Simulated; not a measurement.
# Pb2RuTeO6, PBE: a self-consistent calculation at fixed positions

Program: an electronic-structure code (development build), plane waves with its own PAW datasets. The cell is a known structure type with other elements put in, at an estimated volume. It was generated, and needn't be a real material.

## Input

Lengths are in Å, energies in eV and positions fractional. Keys for the starting density, mixing and convergence are left out.

```yaml
crystal:
  lattice:
    - [-2.816505, 2.816505, 3.981944]
    - [2.816505, -2.816505, 3.981944]
    - [2.816505, 2.816505, -3.981944]
  atoms:
    - { symbol: Pb, position: [0.25, 0.75, 0.5] }
    - { symbol: Pb, position: [0.75, 0.25, 0.5] }
    - { symbol: Ru, position: [0.0, 0.0, 0.0] }
    - { symbol: Te, position: [0.5, 0.5, 0.0] }
    - { symbol: O, position: [0.26145, 0.26145, 0.5229] }
    - { symbol: O, position: [0.26145, 0.73855, 0.0] }
    - { symbol: O, position: [0.73855, 0.73855, 0.4771] }
    - { symbol: O, position: [0.73855, 0.26145, 0.0] }
    - { symbol: O, position: [0.2596, 0.2596, 0.0] }
    - { symbol: O, position: [0.7404, 0.7404, 0.0] }
kpoints:
  mp_grid: { grid: [4, 4, 5], shift: [0.0, 0.0, 0.5] }
magnetization:
  spin_polarized: false
scf:
  occupations: { method: fermi_dirac }
  lower_state_search: "off"
hamiltonian:
  pseudopotentials: { kind: paw }
  xc: pbe
basis:
  ecutwfc: 420
```

## Result

- Free energy: -40068.3486 eV per cell, -4006.8349 eV per atom (its zero depends on the PAW datasets)
- Energy extrapolated to zero smearing: -40068.2608 eV per cell
- Valence electrons: 96
- k-points at the start of the run: 27
- Spin: not polarised

Electrons near each atom are the smooth valence density's integral over a sphere (radii in Å: Pb 1.40, Ru 1.40, Te 1.40, O 0.95). The spheres may overlap, only waves up to 11 Å⁻¹ are summed, and the values aren't ionic charges.

| Atom | Electrons |
|---|---|
| Pb 1 | 11.77 |
| Pb 2 | 11.77 |
| Ru 3 | 15.37 |
| Te 4 | 15.61 |
| O 5 | 5.76 |
| O 6 | 5.76 |
| O 7 | 5.76 |
| O 8 | 5.76 |
| O 9 | 5.76 |
| O 10 | 5.76 |

Long-wave Fourier components of the smooth valence density, as its integral over the cell times exp(-iG·r), in electrons:

| h k l | d, Å | Re | Im |
|---|---|---|---|
| 0 1 0 | 4.599 | -1.65 | 0.00 |
| 0 1 -1 | 4.599 | -1.65 | 0.00 |
| 1 0 0 | 4.599 | -1.65 | 0.00 |
| 1 0 -1 | 4.599 | -1.65 | 0.00 |
| 0 0 1 | 3.983 | 14.5 | 0.00 |
| 1 -1 0 | 3.983 | 14.5 | 0.00 |
| 1 1 -1 | 3.982 | 14.5 | 0.00 |
| 1 -1 1 | 2.817 | 23.2 | 0.00 |
| 1 -1 -1 | 2.817 | 23.2 | 0.00 |
| 0 2 -1 | 2.816 | 23.2 | 0.00 |
| 1 1 0 | 2.816 | 23.2 | 0.00 |
| 1 1 -2 | 2.816 | 23.2 | 0.00 |
| 2 0 -1 | 2.816 | 23.2 | 0.00 |
| 0 1 1 | 2.402 | 0.79 | 0.00 |

This state isn't known to be the ground state.
